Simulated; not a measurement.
# SiCs2I6, r2SCAN: a self-consistent calculation at fixed positions

Program: an electronic-structure code (development build), plane waves with its own PAW datasets. The cell is a known structure type with other elements put in, then strained and with its atoms displaced. It was generated, and needn't be a real material.

## Input

Lengths are in Å, energies in eV and positions fractional. Keys for the starting density, mixing and convergence are left out.

```yaml
crystal:
  lattice:
    - [-0.001939, 5.797871, 5.797262]
    - [5.801258, -0.003136, 5.798459]
    - [5.80007, 5.79788, -0.001948]
  atoms:
    - { symbol: Si, position: [0.011058, 0.986027, 0.000743] }
    - { symbol: Cs, position: [0.270784, 0.24619, 0.240267] }
    - { symbol: Cs, position: [0.72686, 0.767826, 0.756457] }
    - { symbol: I, position: [0.80907, 0.20786, 0.19761] }
    - { symbol: I, position: [0.187452, 0.781127, 0.222264] }
    - { symbol: I, position: [0.220757, 0.786623, 0.785849] }
    - { symbol: I, position: [0.77221, 0.213237, 0.756083] }
    - { symbol: I, position: [0.217561, 0.222673, 0.77641] }
    - { symbol: I, position: [0.812259, 0.796469, 0.182835] }
kpoints:
  mp_grid: { grid: [3, 3, 3], shift: [0.0, 0.0, 0.0] }
magnetization:
  spin_polarized: false
scf:
  occupations: { method: cold, width: 0.2217 }
  lower_state_search: "off"
hamiltonian:
  pseudopotentials: { kind: paw }
  xc: r2scan
basis:
  ecutwfc: 500
```

## Result

- Free energy: -57184.8102 eV per cell, -6353.8678 eV per atom (its zero depends on the PAW datasets)
- Energy extrapolated to zero smearing: -57184.8102 eV per cell
- Valence electrons: 124
- k-points at the start of the run: 14
- Spin: not polarised

Electrons near each atom are the smooth valence density's integral over a sphere (radii in Å: Si 1.40, Cs 1.40, I 1.40). The spheres may overlap, only waves up to 11 Å⁻¹ are summed, and the values aren't ionic charges.

| Atom | Electrons |
|---|---|
| Si 1 | 4.18 |
| Cs 2 | 6.67 |
| Cs 3 | 6.67 |
| I 4 | 15.24 |
| I 5 | 15.31 |
| I 6 | 15.25 |
| I 7 | 15.14 |
| I 8 | 15.17 |
| I 9 | 15.35 |

Long-wave Fourier components of the smooth valence density, as its integral over the cell times exp(-iG·r), in electrons:

| h k l | d, Å | Re | Im |
|---|---|---|---|
| 0 1 0 | 6.699 | 24.6 | -0.08 |
| 0 0 1 | 6.697 | 23.8 | 1.88 |
| 1 0 0 | 6.697 | 26.0 | -0.76 |
| 1 1 1 | 6.694 | 22.4 | 0.73 |
| 0 1 1 | 5.802 | 22.7 | 3.37 |
| 1 0 1 | 5.799 | 21.4 | -5.91 |
| 1 1 0 | 5.799 | 22.9 | 6.33 |
| 1 -1 0 | 4.103 | -7.75 | -0.69 |
| 0 1 -1 | 4.102 | -8.93 | 4.11 |
| 1 0 -1 | 4.102 | -5.62 | 9.02 |
| 1 2 1 | 4.101 | -8.85 | 7.34 |
| 1 1 2 | 4.101 | -8.92 | -4.96 |
| 2 1 1 | 4.099 | -7.08 | -8.30 |
| 0 2 1 | 3.499 | -4.93 | -0.23 |

This state isn't known to be the ground state.
